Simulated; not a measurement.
# BeSe, a composed functional: a self-consistent calculation at fixed positions

Program: an electronic-structure code (development build), plane waves with its own PAW datasets. The cell is strained, with displaced atoms. It was generated, and needn't be a real material.

## Input

Lengths are in Å, energies in eV and positions fractional. Keys for the starting density, mixing and convergence are left out.

```yaml
crystal:
  lattice:
    - [-0.007547, 2.435242, 2.524603]
    - [2.553444, -0.062533, 2.579589]
    - [2.516705, 2.45349, -0.025795]
  atoms:
    - { symbol: Be, position: [0.016587, 0.958371, 0.021018] }
    - { symbol: Se, position: [0.235629, 0.278215, 0.236277] }
kpoints:
  mp_grid: { grid: [4, 4, 4], shift: [0, 0, 0] }
magnetization:
  spin_polarized: false
scf:
  occupations: { method: fermi_dirac }
hamiltonian:
  pseudopotentials: { kind: paw }
  xc: { exchange: pbe, correlation: pbe, exx: { coeff: 0.059 } }
basis:
  ecutwfc: 420
```

## Result

The hybrid ran on the mesh above. Its free energy and density were then corrected to a 6×6×6 mesh, by adding the change that a PBE run showed between the two meshes.

- Free energy: -5563.6026 eV per cell, -2781.8013 eV per atom (its zero depends on the PAW datasets)
- Valence electrons: 18
- k-points at the start of the run: 36
- Spin: not polarised

Electrons near each atom are the smooth valence density's integral over a sphere (radii in Å: Be 1.31, Se 1.40). The spheres may overlap, only waves up to 11 Å⁻¹ are summed, and the values aren't ionic charges.

| Atom | Electrons |
|---|---|
| Be 1 | 2.34 |
| Se 2 | 15.34 |

Long-wave Fourier components of the smooth valence density, as its integral over the cell times exp(-iG·r), in electrons:

| h k l | d, Å | Re | Im |
|---|---|---|---|
| 0 1 0 | 2.976 | -1.39 | -10.6 |
| 0 0 1 | 2.919 | 1.45 | -10.8 |
| 1 0 0 | 2.891 | 1.48 | -10.7 |
| 1 1 1 | 2.878 | 0.52 | 10.7 |
| 1 1 0 | 2.564 | -9.40 | 0.91 |
| 0 1 1 | 2.538 | -9.32 | 0.92 |
| 1 0 1 | 2.474 | -9.04 | -1.74 |
| 1 2 1 | 1.814 | 6.83 | -1.24 |
| 0 1 -1 | 1.810 | 6.71 | -1.81 |
| 1 0 -1 | 1.794 | 6.95 | 0.03 |
| 1 -1 0 | 1.788 | 6.61 | 1.82 |
| 1 1 2 | 1.757 | 6.74 | 0.57 |
| 2 1 1 | 1.753 | 6.72 | 0.60 |
| 1 2 0 | 1.561 | 1.41 | 5.62 |

This state isn't known to be the ground state.
